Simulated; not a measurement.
# S4Ta2, PBE with spin-orbit coupling: a self-consistent calculation at fixed positions

Program: an electronic-structure code (development build), plane waves with its own PAW datasets. The cell matches entry 1530016 of the Crystallography Open Database, at 0.991 times its volume per atom.

## Input

Lengths are in Å, energies in eV and positions fractional. Keys for the starting density, mixing and convergence are left out.

```yaml
crystal:
  lattice:
    - [3.32609589, 0.0, 0.0]
    - [-1.66304794, 2.88048279, 0.0]
    - [0.0, 0.0, 18.12602616]
  atoms:
    - { symbol: S, position: [0.0, 0.0, 0.1648] }
    - { symbol: S, position: [0.0, 0.0, 0.3352] }
    - { symbol: S, position: [0.0, 0.0, 0.6648] }
    - { symbol: S, position: [0.0, 0.0, 0.8352] }
    - { symbol: Ta, position: [0.6667, 0.3333, 0.25] }
    - { symbol: Ta, position: [0.3333, 0.6667, 0.75] }
kpoints:
  mp_grid: { grid: [6, 6, 1], shift: [0.0, 0.0, 0.5] }
magnetization:
  noncollinear: true
  spin_orbit: true
scf:
  occupations: { method: fermi_dirac }
hamiltonian:
  pseudopotentials: { kind: paw_fr }
  xc: pbe
basis:
  ecutwfc: 420
```

## Result

- Free energy: -23524.3149 eV per cell, -3920.7191 eV per atom (its zero depends on the PAW datasets)
- Energy extrapolated to zero smearing: -23524.2502 eV per cell
- Valence electrons: 50
- k-points at the start of the run: 13
- Spin: spinor wavefunctions, with every site's spin moment under 0.01 μB

Electrons near each atom are the smooth valence density's integral over a sphere (radii in Å: S 1.32, Ta 1.40). The spheres may overlap, only waves up to 11 Å⁻¹ are summed, and the values aren't ionic charges.

| Atom | Electrons |
|---|---|
| S 1 | 5.49 |
| S 2 | 5.49 |
| S 3 | 5.49 |
| S 4 | 5.49 |
| Ta 5 | 11.35 |
| Ta 6 | 11.35 |

Long-wave Fourier components of the smooth valence density, as its integral over the cell times exp(-iG·r), in electrons:

| h k l | d, Å | Re | Im |
|---|---|---|---|
| 0 0 2 | 9.063 | -34.2 | 0.00 |
| 0 0 4 | 4.532 | 9.65 | 0.00 |
| 0 0 6 | 3.021 | -2.60 | 0.00 |
| 1 -1 0 | 2.881 | 3.61 | 0.00 |
| 0 1 0 | 2.881 | 3.62 | 0.00 |
| 1 0 0 | 2.881 | 3.62 | 0.00 |
| 1 -1 1 | 2.845 | -10.6 | 0.00 |
| 1 -1 -1 | 2.845 | 10.6 | 0.00 |
| 0 1 1 | 2.845 | -10.6 | 0.00 |
| 0 1 -1 | 2.845 | 10.6 | 0.00 |
| 1 0 1 | 2.845 | 10.6 | 0.00 |
| 1 0 -1 | 2.845 | -10.6 | 0.00 |
| 1 -1 2 | 2.745 | 1.48 | 0.00 |
| 1 -1 -2 | 2.745 | 1.48 | 0.00 |

This state isn't known to be the ground state.
